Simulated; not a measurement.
# La3Cu3Sn9, PBEsol: a self-consistent calculation at fixed positions

Program: an electronic-structure code (development build), plane waves with its own PAW datasets. The cell is a slab in vacuum. It was generated, and needn't be a real material.

## Input

Lengths are in Å, energies in eV and positions fractional. Keys for the starting density, mixing and convergence are left out.

```yaml
crystal:
  lattice:
    - [6.741532, 0.0, 0.0]
    - [-1.710671, 4.389872, 0.0]
    - [0.0, 0.0, 29.21403297]
  atoms:
    - { symbol: La, position: [0.530547, 0.203099, 0.41205106] }
    - { symbol: La, position: [0.799927, 0.377176, 0.56517413] }
    - { symbol: La, position: [0.087143, 0.473888, 0.70904394] }
    - { symbol: Cu, position: [0.205197, 0.574694, 0.35416541] }
    - { symbol: Cu, position: [0.475449, 0.640994, 0.49699208] }
    - { symbol: Cu, position: [0.812855, 0.763856, 0.65384918] }
    - { symbol: Sn, position: [0.763703, 0.378892, 0.29095606] }
    - { symbol: Sn, position: [0.090217, 0.529567, 0.45849] }
    - { symbol: Sn, position: [0.44546, 0.692278, 0.61426551] }
    - { symbol: Sn, position: [0.952456, 0.909362, 0.36783995] }
    - { symbol: Sn, position: [0.258669, 0.068962, 0.5166391] }
    - { symbol: Sn, position: [0.57184, 0.161973, 0.66795324] }
    - { symbol: Sn, position: [0.625439, 0.786769, 0.31318189] }
    - { symbol: Sn, position: [0.819481, 0.868853, 0.47257525] }
    - { symbol: Sn, position: [0.143577, 0.974787, 0.61170634] }
kpoints:
  mp_grid: { grid: [3, 4, 1], shift: [0.0, 0.0, 0.0] }
magnetization:
  spin_polarized: false
scf:
  occupations: { method: fermi_dirac }
  lower_state_search: "off"
hamiltonian:
  pseudopotentials: { kind: paw }
  xc: pbesol
efield:
  axis: 3
  dipole_correction: true
  amplitude: 0.131
basis:
  ecutwfc: 420
```

## Result

- Free energy: -91796.2559 eV per cell, -6119.7504 eV per atom (its zero depends on the PAW datasets)
- Energy extrapolated to zero smearing: -91796.0657 eV per cell
- Valence electrons: 216
- k-points at the start of the run: 7
- Spin: not polarised

Electrons near each atom are the smooth valence density's integral over a sphere (radii in Å: La 1.40, Cu 1.40, Sn 1.40). The spheres may overlap, only waves up to 11 Å⁻¹ are summed, and the values aren't ionic charges.

| Atom | Electrons |
|---|---|
| La 1 | 8.11 |
| La 2 | 8.16 |
| La 3 | 8.12 |
| Cu 4 | 18.18 |
| Cu 5 | 18.64 |
| Cu 6 | 18.57 |
| Sn 7 | 12.33 |
| Sn 8 | 12.28 |
| Sn 9 | 12.38 |
| Sn 10 | 12.26 |
| Sn 11 | 12.30 |
| Sn 12 | 12.32 |
| Sn 13 | 12.50 |
| Sn 14 | 12.45 |
| Sn 15 | 12.38 |

Long-wave Fourier components of the smooth valence density, as its integral over the cell times exp(-iG·r), in electrons:

| h k l | d, Å | Re | Im |
|---|---|---|---|
| 0 0 1 | 29.214 | -150 | -1.56 |
| 0 0 2 | 14.607 | 22.4 | -2.35 |
| 0 0 3 | 9.738 | 46.8 | 5.48 |
| 0 0 4 | 7.303 | -21.1 | 2.22 |
| 1 0 0 | 6.281 | -0.50 | 10.3 |
| 1 0 1 | 6.141 | 5.02 | -0.68 |
| 1 0 -1 | 6.141 | 0.38 | 6.02 |
| 0 0 5 | 5.843 | -35.7 | -17.8 |
| 1 0 2 | 5.771 | 0.13 | -11.7 |
| 1 0 -2 | 5.771 | -13.8 | -33.7 |
| 1 0 3 | 5.279 | -2.11 | 5.36 |
| 1 0 -3 | 5.279 | 22.0 | 35.4 |
| 0 0 6 | 4.869 | 58.3 | 26.2 |
| 1 0 4 | 4.762 | -18.3 | 9.60 |

This state isn't known to be the ground state.
